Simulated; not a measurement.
# Eu4As4Ag4, PBE: a self-consistent calculation at fixed positions

Program: an electronic-structure code (development build), plane waves with its own PAW datasets. The cell matches entry 7209306 of the Crystallography Open Database, at 0.995 times its volume per atom.

## Input

Lengths are in Å, energies in eV and positions fractional. Keys for the starting density, mixing and convergence are left out.

```yaml
crystal:
  lattice:
    - [4.50772598, 0.0, 8.0921467]
    - [-2.25386299, 3.90380449, 0.0]
    - [4.50772598, 0.0, -8.0921467]
  atoms:
    - { symbol: Eu, position: [0.0, 0.0, 0.0] }
    - { symbol: Eu, position: [0.5, 0.0, 0.5] }
    - { symbol: Eu, position: [0.25, 0.0, 0.75] }
    - { symbol: Eu, position: [0.75, 0.0, 0.25] }
    - { symbol: As, position: [0.29165, 0.6667, 0.04165] }
    - { symbol: As, position: [0.79165, 0.6667, 0.54165] }
    - { symbol: As, position: [0.2083, 0.3333, 0.4583] }
    - { symbol: As, position: [0.7083, 0.3333, 0.9583] }
    - { symbol: Ag, position: [0.04165, 0.6667, 0.29165] }
    - { symbol: Ag, position: [0.54165, 0.6667, 0.79165] }
    - { symbol: Ag, position: [0.4583, 0.3333, 0.2083] }
    - { symbol: Ag, position: [0.9583, 0.3333, 0.7083] }
kpoints:
  mp_grid: { grid: [3, 5, 3], shift: [0.5, 0.0, 0.5] }
magnetization:
  spin_polarized: true
scf:
  occupations: { method: fermi_dirac }
hamiltonian:
  pseudopotentials: { kind: paw }
  xc: pbe
basis:
  ecutwfc: 420
```

## Result

- Free energy: -84862.2943 eV per cell, -7071.8579 eV per atom (its zero depends on the PAW datasets)
- Energy extrapolated to zero smearing: -84862.1626 eV per cell
- Valence electrons: 204
- k-points at the start of the run: 23 (the crystal's symmetry wasn't imposed)
- Spin: collinear

Electrons near each atom are the smooth valence density's integral over a sphere (radii in Å: Eu 1.40, As 1.40, Ag 1.40). The spheres may overlap, only waves up to 11 Å⁻¹ are summed, and the values aren't ionic charges. The spin moments are the program's own, from other spheres that don't overlap.

| Atom | Electrons | Spin moment, μB |
|---|---|---|
| Eu 1 | 14.78 | -6.81 |
| Eu 2 | 14.78 | -6.81 |
| Eu 3 | 14.78 | -6.81 |
| Eu 4 | 14.78 | -6.81 |
| As 5 | 14.14 | 0.05 |
| As 6 | 14.14 | 0.05 |
| As 7 | 14.14 | 0.05 |
| As 8 | 14.14 | 0.05 |
| Ag 9 | 18.20 | 0.00 |
| Ag 10 | 18.20 | 0.00 |
| Ag 11 | 18.20 | 0.00 |
| Ag 12 | 18.20 | 0.00 |

Long-wave Fourier components of the smooth valence density, as its integral over the cell times exp(-iG·r), in electrons:

| h k l | d, Å | Re | Im |
|---|---|---|---|
| 2 0 -2 | 4.046 | -59.2 | 0.00 |
| 1 0 1 | 3.904 | -5.84 | -0.02 |
| 1 -1 1 | 3.904 | -5.84 | -0.02 |
| 0 1 0 | 3.904 | -5.80 | 0.00 |
| 0 0 2 | 3.516 | -9.89 | 0.00 |
| 0 1 -2 | 3.516 | 9.90 | 0.00 |
| 2 0 0 | 3.516 | 9.89 | 0.00 |
| 2 -1 0 | 3.516 | -9.90 | 0.00 |
| 1 1 -1 | 3.516 | -9.89 | 0.00 |
| 1 -1 -1 | 3.516 | 9.89 | 0.00 |
| 1 0 -3 | 2.809 | 79.8 | -0.01 |
| 1 1 -3 | 2.809 | 79.8 | -0.01 |
| 3 0 -1 | 2.809 | 79.8 | 0.01 |
| 3 -1 -1 | 2.809 | 79.8 | 0.01 |

This state isn't known to be the ground state.
